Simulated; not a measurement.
# Cl8Pd2Ag4, a composed functional +U: a self-consistent calculation at fixed positions

Program: an electronic-structure code (development build), plane waves with its own PAW datasets. The cell is strained, with displaced atoms. It was generated, and needn't be a real material.

## Input

Lengths are in Å, energies in eV and positions fractional. Keys for the starting density, mixing and convergence are left out.

```yaml
crystal:
  lattice:
    - [4.887901, 4.091044, 0.005924]
    - [5.038595, -4.279866, -0.006056]
    - [0.000105, -0.01202, -8.288089]
  atoms:
    - { symbol: Cl, position: [0.763004, 0.761731, 0.966643] }
    - { symbol: Cl, position: [0.714403, 0.692896, 0.473744] }
    - { symbol: Cl, position: [0.268951, 0.2174, 0.002658] }
    - { symbol: Cl, position: [0.246556, 0.230911, 0.49578] }
    - { symbol: Pd, position: [0.022327, 0.018533, 0.014351] }
    - { symbol: Pd, position: [0.477041, 0.482388, 0.506057] }
    - { symbol: Ag, position: [0.016446, 0.522197, 0.783589] }
    - { symbol: Ag, position: [0.489062, 0.979989, 0.25193] }
    - { symbol: Ag, position: [0.012974, 0.448091, 0.250516] }
    - { symbol: Ag, position: [0.440181, 0.020796, 0.763062] }
    - { symbol: Cl, position: [0.803148, 0.159918, 0.767372] }
    - { symbol: Cl, position: [0.624393, 0.329601, 0.316989] }
    - { symbol: Cl, position: [0.146098, 0.856709, 0.239554] }
    - { symbol: Cl, position: [0.317067, 0.666907, 0.717409] }
kpoints:
  mp_grid: { grid: [3, 3, 2], shift: [0.5, 0.0, 0.5] }
magnetization:
  spin_polarized: false
scf:
  occupations: { method: fermi_dirac }
  lower_state_search: "off"
hamiltonian:
  pseudopotentials: { kind: paw }
  xc: { exchange: { slater: 0.24, pbe: 0.76 }, correlation: pbe }
  hubbard:
    projectors: all-electron-ortho-atomic
    sites: [{ species: Pd, l: d, u_eff: 1.25 }]
basis:
  ecutwfc: 420
```

## Result

- Free energy: -52579.2294 eV per cell, -3755.6592 eV per atom (its zero depends on the PAW datasets)
- Energy extrapolated to zero smearing: -52579.2197 eV per cell
- Valence electrons: 168
- k-points at the start of the run: 9
- Spin: not polarised

Electrons near each atom are the smooth valence density's integral over a sphere (radii in Å: Cl 1.28, Pd 1.40, Ag 1.40). The spheres may overlap, only waves up to 11 Å⁻¹ are summed, and the values aren't ionic charges.

| Atom | Electrons |
|---|---|
| Cl 1 | 6.12 |
| Cl 2 | 6.23 |
| Cl 3 | 6.28 |
| Cl 4 | 6.18 |
| Pd 5 | 17.31 |
| Pd 6 | 17.79 |
| Ag 7 | 17.93 |
| Ag 8 | 17.90 |
| Ag 9 | 17.76 |
| Ag 10 | 17.89 |
| Cl 11 | 6.12 |
| Cl 12 | 6.51 |
| Cl 13 | 6.27 |
| Cl 14 | 6.32 |

Eigenvalues of the Hubbard occupation matrices (for one spin):

- Pd 5 4d: 0.57 0.97 0.99 0.99 0.99
- Pd 6 4d: 0.58 0.97 0.98 0.98 0.99

Long-wave Fourier components of the smooth valence density, as its integral over the cell times exp(-iG·r), in electrons:

| h k l | d, Å | Re | Im |
|---|---|---|---|
| 0 0 1 | 8.288 | 1.97 | -0.87 |
| 0 1 0 | 6.516 | 2.15 | -7.51 |
| 1 0 0 | 6.282 | -1.43 | -15.5 |
| 0 1 1 | 5.128 | 28.8 | -1.30 |
| 0 1 -1 | 5.117 | 36.9 | 4.14 |
| 1 0 -1 | 5.012 | 31.9 | 0.07 |
| 1 0 1 | 5.001 | 38.7 | -1.88 |
| 1 1 0 | 4.961 | -32.7 | -7.22 |
| 1 1 -1 | 4.257 | 1.18 | -3.61 |
| 1 1 1 | 4.256 | -15.0 | -3.44 |
| 1 -1 0 | 4.183 | -18.4 | -5.25 |
| 0 0 2 | 4.144 | -29.6 | 11.3 |
| 1 -1 -1 | 3.739 | -2.04 | 2.00 |
| 1 -1 1 | 3.730 | -4.83 | -3.64 |

This state isn't known to be the ground state.
